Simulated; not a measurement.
# Mn2Nb2Sb2, r2SCAN0: a self-consistent calculation at fixed positions

Program: an electronic-structure code (development build), plane waves with its own PAW datasets. The cell is a known structure type with other elements put in, at an estimated volume. It was generated, and needn't be a real material.

## Input

Lengths are in Å, energies in eV and positions fractional. Keys for the starting density, mixing and convergence are left out.

```yaml
crystal:
  lattice:
    - [4.044888, 0.0, 0.0]
    - [0.0, 4.044888, 0.0]
    - [0.0, 0.0, 7.045408]
  atoms:
    - { symbol: Mn, position: [0.0, 0.5, 0.351] }
    - { symbol: Mn, position: [0.5, 0.0, 0.649] }
    - { symbol: Nb, position: [0.0, 0.0, 0.0] }
    - { symbol: Nb, position: [0.5, 0.5, 0.0] }
    - { symbol: Sb, position: [0.0, 0.5, 0.727] }
    - { symbol: Sb, position: [0.5, 0.0, 0.273] }
kpoints:
  mp_grid: { grid: [3, 3, 2], shift: [0, 0, 0] }
magnetization:
  spin_polarized: false
scf:
  occupations: { method: cold, width: 0.033 }
hamiltonian:
  pseudopotentials: { kind: paw }
  xc: r2scan0
basis:
  ecutwfc: 500
```

## Result

The hybrid ran on the mesh above. Its free energy and density were then corrected to a 5×5×3 mesh, by adding the change that an r2SCAN run showed between the two meshes.

- Free energy: -29921.7955 eV per cell, -4986.9659 eV per atom (its zero depends on the PAW datasets)
- Valence electrons: 86
- k-points at the start of the run: 6
- Spin: not polarised

Electrons near each atom are the smooth valence density's integral over a sphere (radii in Å: Mn 1.40, Nb 1.40, Sb 1.40). The spheres may overlap, only waves up to 11 Å⁻¹ are summed, and the values aren't ionic charges.

| Atom | Electrons |
|---|---|
| Mn 1 | 14.16 |
| Mn 2 | 14.16 |
| Nb 3 | 11.42 |
| Nb 4 | 11.42 |
| Sb 5 | 13.40 |
| Sb 6 | 13.40 |

Long-wave Fourier components of the smooth valence density, as its integral over the cell times exp(-iG·r), in electrons:

| h k l | d, Å | Re | Im |
|---|---|---|---|
| 0 0 1 | 7.045 | 2.42 | 0.00 |
| 0 0 2 | 3.523 | -10.0 | 0.00 |
| 0 1 1 | 3.508 | 0.00 | -1.46 |
| 0 1 -1 | 3.508 | 0.00 | 1.46 |
| 1 0 1 | 3.508 | 0.00 | 1.46 |
| 1 0 -1 | 3.508 | 0.00 | -1.46 |
| 1 1 0 | 2.860 | -24.5 | 0.00 |
| 1 -1 0 | 2.860 | -24.5 | 0.00 |
| 0 1 2 | 2.656 | 0.00 | -13.6 |
| 0 1 -2 | 2.656 | 0.00 | 13.6 |
| 1 0 2 | 2.656 | 0.00 | 13.6 |
| 1 0 -2 | 2.656 | 0.00 | -13.6 |
| 1 1 1 | 2.650 | 25.0 | 0.00 |
| 1 1 -1 | 2.650 | 25.0 | 0.00 |

This state isn't known to be the ground state.
